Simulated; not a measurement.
# Mo2As4, PBE +U: a self-consistent calculation at fixed positions

Program: an electronic-structure code (development build), plane waves with its own PAW datasets. The cell is a known structure type with other elements put in, at an estimated volume. It was generated, and needn't be a real material.

## Input

Lengths are in Å, energies in eV and positions fractional. Keys for the starting density, mixing and convergence are left out.

```yaml
crystal:
  lattice:
    - [1.551961, 2.688073, 0.0]
    - [-1.551961, 2.688073, 0.0]
    - [0.0, 0.0, 12.316902]
  atoms:
    - { symbol: Mo, position: [0.3333, 0.3334, 0.25] }
    - { symbol: Mo, position: [0.6666, 0.6667, 0.75] }
    - { symbol: As, position: [0.3333, 0.3334, 0.625] }
    - { symbol: As, position: [0.6666, 0.6667, 0.125] }
    - { symbol: As, position: [0.3333, 0.3334, 0.875] }
    - { symbol: As, position: [0.6667, 0.6667, 0.375] }
kpoints:
  mp_grid: { grid: [7, 7, 2], shift: [0.0, 0.0, 0.0] }
magnetization:
  spin_polarized: false
scf:
  occupations: { method: fermi_dirac }
  lower_state_search: "off"
hamiltonian:
  pseudopotentials: { kind: paw }
  xc: pbe
  hubbard:
    projectors: all-electron-ortho-atomic
    sites: [{ species: Mo, l: d, u_eff: 1.56 }]
basis:
  ecutwfc: 420
```

## Result

- Free energy: -29329.7467 eV per cell, -4888.2911 eV per atom (its zero depends on the PAW datasets)
- Energy extrapolated to zero smearing: -29329.6602 eV per cell
- Valence electrons: 88
- k-points at the start of the run: 50
- Spin: not polarised

Electrons near each atom are the smooth valence density's integral over a sphere (radii in Å: Mo 1.40, As 1.40). The spheres may overlap, only waves up to 11 Å⁻¹ are summed, and the values aren't ionic charges.

| Atom | Electrons |
|---|---|
| Mo 1 | 13.56 |
| Mo 2 | 13.56 |
| As 3 | 14.53 |
| As 4 | 14.53 |
| As 5 | 14.53 |
| As 6 | 14.53 |

Eigenvalues of the Hubbard occupation matrices (for one spin):

- Mo 1 4d: 0.53 0.53 0.58 0.62 0.62
- Mo 2 4d: 0.53 0.53 0.58 0.62 0.62

Long-wave Fourier components of the smooth valence density, as its integral over the cell times exp(-iG·r), in electrons:

| h k l | d, Å | Re | Im |
|---|---|---|---|
| 0 0 2 | 6.159 | -24.0 | 0.00 |
| 0 0 4 | 3.079 | -24.8 | 0.00 |
| 0 1 0 | 2.688 | -25.6 | 0.01 |
| 1 0 0 | 2.688 | -25.6 | -0.01 |
| 1 1 0 | 2.688 | -25.6 | 0.00 |
| 0 1 1 | 2.626 | 10.8 | 0.00 |
| 0 1 -1 | 2.626 | -10.8 | 0.00 |
| 1 0 1 | 2.626 | 10.8 | 0.00 |
| 1 0 -1 | 2.626 | -10.8 | 0.00 |
| 1 1 1 | 2.626 | -10.8 | 0.00 |
| 1 1 -1 | 2.626 | 10.8 | -0.01 |
| 0 1 2 | 2.464 | 6.12 | 0.00 |
| 0 1 -2 | 2.464 | 6.12 | 0.00 |
| 1 0 2 | 2.464 | 6.12 | 0.01 |

This state isn't known to be the ground state.
